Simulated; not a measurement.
# P6Cd4Br2, r2SCAN: a self-consistent calculation at fixed positions

Program: an electronic-structure code (development build), plane waves with its own PAW datasets. The cell is a crystal's, with a point defect. It was generated, and needn't be a real material.

## Input

Lengths are in Å, energies in eV and positions fractional. Keys for the starting density, mixing and convergence are left out.

```yaml
crystal:
  lattice:
    - [4.132142, 4.676557, -0.013613]
    - [4.130202, -4.674833, -0.12724]
    - [1.507279, -0.092392, -7.472532]
  atoms:
    - { symbol: P, position: [0.141693, 0.843843, 0.987733] }
    - { symbol: Cd, position: [0.836474, 0.124864, 0.504683] }
    - { symbol: Cd, position: [0.645995, 0.36711, 0.93118] }
    - { symbol: Cd, position: [0.354602, 0.640005, 0.42262] }
    - { symbol: P, position: [0.157981, 0.103165, 0.693914] }
    - { symbol: P, position: [0.096451, 0.158381, 0.186108] }
    - { symbol: P, position: [0.045168, 0.456796, 0.985295] }
    - { symbol: P, position: [0.447758, 0.039029, 0.486082] }
    - { symbol: P, position: [0.422238, 0.328153, 0.214264] }
    - { symbol: Cd, position: [0.351131, 0.42614, 0.717025] }
    - { symbol: Br, position: [0.634643, 0.903585, 0.925013] }
    - { symbol: Br, position: [0.867733, 0.59615, 0.434502] }
kpoints:
  mp_grid: { grid: [3, 3, 3], shift: [0.0, 0.0, 0.5] }
magnetization:
  spin_polarized: false
scf:
  occupations: { method: fermi_dirac, width: 0.0731 }
  lower_state_search: "off"
hamiltonian:
  pseudopotentials: { kind: paw }
  xc: r2scan
basis:
  ecutwfc: 500
```

## Result

- Free energy: -43211.8632 eV per cell, -3600.9886 eV per atom (its zero depends on the PAW datasets)
- Energy extrapolated to zero smearing: -43211.8256 eV per cell
- Valence electrons: 124
- k-points at the start of the run: 14
- Spin: not polarised

Electrons near each atom are the smooth valence density's integral over a sphere (radii in Å: P 1.39, Cd 1.40, Br 1.40). The spheres may overlap, only waves up to 11 Å⁻¹ are summed, and the values aren't ionic charges.

| Atom | Electrons |
|---|---|
| P 1 | 4.07 |
| Cd 2 | 18.72 |
| Cd 3 | 18.84 |
| Cd 4 | 18.76 |
| P 5 | 4.56 |
| P 6 | 4.49 |
| P 7 | 4.48 |
| P 8 | 4.43 |
| P 9 | 4.52 |
| Cd 10 | 19.10 |
| Br 11 | 6.01 |
| Br 12 | 6.05 |

Long-wave Fourier components of the smooth valence density, as its integral over the cell times exp(-iG·r), in electrons:

| h k l | d, Å | Re | Im |
|---|---|---|---|
| 0 0 1 | 7.444 | -16.7 | 14.5 |
| 1 0 0 | 6.126 | -18.8 | -3.14 |
| 0 1 0 | 6.093 | -21.3 | -21.3 |
| 0 1 1 | 5.189 | 7.86 | -16.6 |
| 1 0 1 | 5.112 | -4.34 | 0.57 |
| 1 -1 0 | 4.675 | 5.31 | 18.8 |
| 1 0 -1 | 4.423 | -5.17 | 18.4 |
| 0 1 -1 | 4.351 | -21.8 | 0.98 |
| 1 1 0 | 4.036 | 37.7 | 15.9 |
| 1 -1 -1 | 4.003 | -1.63 | -47.6 |
| 1 1 1 | 3.917 | -25.1 | -3.65 |
| 1 -1 1 | 3.916 | 3.97 | -23.8 |
| 0 0 2 | 3.722 | 26.2 | 19.9 |
| 0 1 2 | 3.462 | -0.19 | -9.29 |

This state isn't known to be the ground state.
